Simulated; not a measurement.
# Ti2Cl2O2, HSE06: a self-consistent calculation at fixed positions

Program: an electronic-structure code (development build), plane waves with its own PAW datasets. The cell is strained, with displaced atoms. It was generated, and needn't be a real material.

## Input

Lengths are in Å, energies in eV and positions fractional. Keys for the starting density, mixing and convergence are left out.

```yaml
crystal:
  lattice:
    - [3.74798, -0.031914, -0.009234]
    - [-0.028462, 3.405479, 0.041465]
    - [-0.019564, 0.098511, 8.016094]
  atoms:
    - { symbol: Ti, position: [0.995845, 0.512011, 0.117582], spin: 1.0 }
    - { symbol: Ti, position: [0.472894, 0.005331, 0.88542], spin: -1.0 }
    - { symbol: Cl, position: [0.001372, 0.983894, 0.321023] }
    - { symbol: Cl, position: [0.477537, 0.504056, 0.686267] }
    - { symbol: O, position: [0.987983, 0.998426, 0.932648] }
    - { symbol: O, position: [0.490444, 0.471653, 0.057893] }
kpoints:
  mp_grid: { grid: [5, 5, 3], shift: [0, 0, 0] }
magnetization:
  spin_polarized: true
scf:
  occupations: { method: fermi_dirac }
hamiltonian:
  pseudopotentials: { kind: paw }
  xc: hse06
basis:
  ecutwfc: 420
```

## Result

- Free energy: -8302.9290 eV per cell, -1383.8215 eV per atom (its zero depends on the PAW datasets)
- Energy extrapolated to zero smearing: -8302.9290 eV per cell
- Valence electrons: 50
- k-points at the start of the run: 38
- Spin: collinear
- Total spin moment of the cell: about 0.0 μB

Electrons near each atom are the smooth valence density's integral over a sphere (radii in Å: Ti 1.40, Cl 1.28, O 0.95). The spheres may overlap, only waves up to 11 Å⁻¹ are summed, and the values aren't ionic charges. The spin moments are the program's own, from other spheres that don't overlap.

| Atom | Electrons | Spin moment, μB |
|---|---|---|
| Ti 1 | 11.34 | 0.67 |
| Ti 2 | 11.56 | -0.64 |
| Cl 3 | 6.33 | 0.01 |
| Cl 4 | 6.35 | -0.01 |
| O 5 | 5.84 | 0.03 |
| O 6 | 5.83 | -0.03 |

Long-wave Fourier components of the smooth valence density, as its integral over the cell times exp(-iG·r), in electrons:

| h k l | d, Å | Re | Im |
|---|---|---|---|
| 0 0 1 | 8.014 | 21.7 | 0.31 |
| 0 0 2 | 4.007 | 2.86 | 0.69 |
| 1 0 0 | 3.748 | 0.14 | -1.82 |
| 0 1 0 | 3.404 | 0.09 | 0.03 |
| 1 0 -1 | 3.401 | -1.59 | 13.6 |
| 1 0 1 | 3.389 | 0.95 | -14.7 |
| 0 1 1 | 3.161 | 0.43 | 5.82 |
| 0 1 -1 | 3.106 | -0.54 | -7.22 |
| 1 0 -2 | 2.743 | -1.05 | 3.05 |
| 1 0 2 | 2.731 | 0.19 | -2.63 |
| 0 0 3 | 2.671 | 1.12 | 0.13 |
| 0 1 2 | 2.626 | 0.14 | 22.0 |
| 0 1 -2 | 2.564 | 0.14 | -22.8 |
| 1 -1 0 | 2.541 | 0.82 | -2.01 |

This state isn't known to be the ground state. A hybrid can settle in a wrong state on a partly filled d or f shell, so these values are doubtful.
